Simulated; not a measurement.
# Bi4Pr2Au2, r2SCAN: a self-consistent calculation at fixed positions

Program: an electronic-structure code (development build), plane waves with its own PAW datasets. The cell is strained, with displaced atoms. It was generated, and needn't be a real material.

## Input

Lengths are in Å, energies in eV and positions fractional. Keys for the starting density, mixing and convergence are left out.

```yaml
crystal:
  lattice:
    - [4.687965, 0.012803, 0.0412]
    - [0.012803, 4.645731, -0.064782]
    - [0.087938, -0.138273, 9.871998]
  atoms:
    - { symbol: Bi, position: [0.198367, 0.292901, 0.811079] }
    - { symbol: Bi, position: [0.780664, 0.756228, 0.177611] }
    - { symbol: Pr, position: [0.787851, 0.676133, 0.742136], spin: 2.0 }
    - { symbol: Pr, position: [0.262587, 0.263591, 0.24637], spin: -2.0 }
    - { symbol: Bi, position: [0.737329, 0.275669, 0.513896] }
    - { symbol: Bi, position: [0.296274, 0.787956, 0.543439] }
    - { symbol: Au, position: [0.728074, 0.269085, 0.003861] }
    - { symbol: Au, position: [0.252693, 0.689911, 0.974264] }
kpoints:
  mp_grid: { grid: [4, 4, 2], shift: [0.0, 0.5, 0.0] }
magnetization:
  spin_polarized: true
scf:
  occupations: { method: fermi_dirac }
hamiltonian:
  pseudopotentials: { kind: paw }
  xc: r2scan
basis:
  ecutwfc: 500
```

## Result

- Free energy: -89871.2652 eV per cell, -11233.9082 eV per atom (its zero depends on the PAW datasets)
- Energy extrapolated to zero smearing: -89871.1215 eV per cell
- Valence electrons: 124
- k-points at the start of the run: 16
- Spin: collinear
- Total spin moment of the cell: about -0.2 μB

Electrons near each atom are the smooth valence density's integral over a sphere (radii in Å: Bi 1.40, Pr 1.40, Au 1.40). The spheres may overlap, only waves up to 11 Å⁻¹ are summed, and the values aren't ionic charges. The spin moments are the program's own, from other spheres that don't overlap.

| Atom | Electrons | Spin moment, μB |
|---|---|---|
| Bi 1 | 13.16 | -0.01 |
| Bi 2 | 12.94 | 0.01 |
| Pr 3 | 10.66 | 2.16 |
| Pr 4 | 10.41 | -2.40 |
| Bi 5 | 12.97 | 0.01 |
| Bi 6 | 12.96 | 0.01 |
| Au 7 | 17.89 | 0.00 |
| Au 8 | 18.02 | 0.00 |

Long-wave Fourier components of the smooth valence density, as its integral over the cell times exp(-iG·r), in electrons:

| h k l | d, Å | Re | Im |
|---|---|---|---|
| 0 0 1 | 9.868 | 19.6 | 7.89 |
| 0 0 2 | 4.934 | 18.2 | -6.18 |
| 1 0 0 | 4.687 | 0.64 | 0.56 |
| 0 1 0 | 4.644 | -14.0 | -1.59 |
| 1 0 1 | 4.263 | 10.7 | 2.56 |
| 0 1 -1 | 4.248 | -7.64 | 5.99 |
| 1 0 -1 | 4.205 | -3.60 | -3.49 |
| 0 1 1 | 4.157 | -9.30 | -6.62 |
| 0 1 -2 | 3.430 | -12.6 | 2.55 |
| 1 0 2 | 3.429 | 6.03 | 4.92 |
| 1 0 -2 | 3.369 | -23.9 | 0.89 |
| 0 1 2 | 3.336 | 10.9 | -5.06 |
| 1 1 0 | 3.309 | 11.2 | 0.71 |
| 1 -1 0 | 3.289 | -14.3 | -0.56 |

This state isn't known to be the ground state. An open f shell has many self-consistent states, and a run often ends in a higher one.
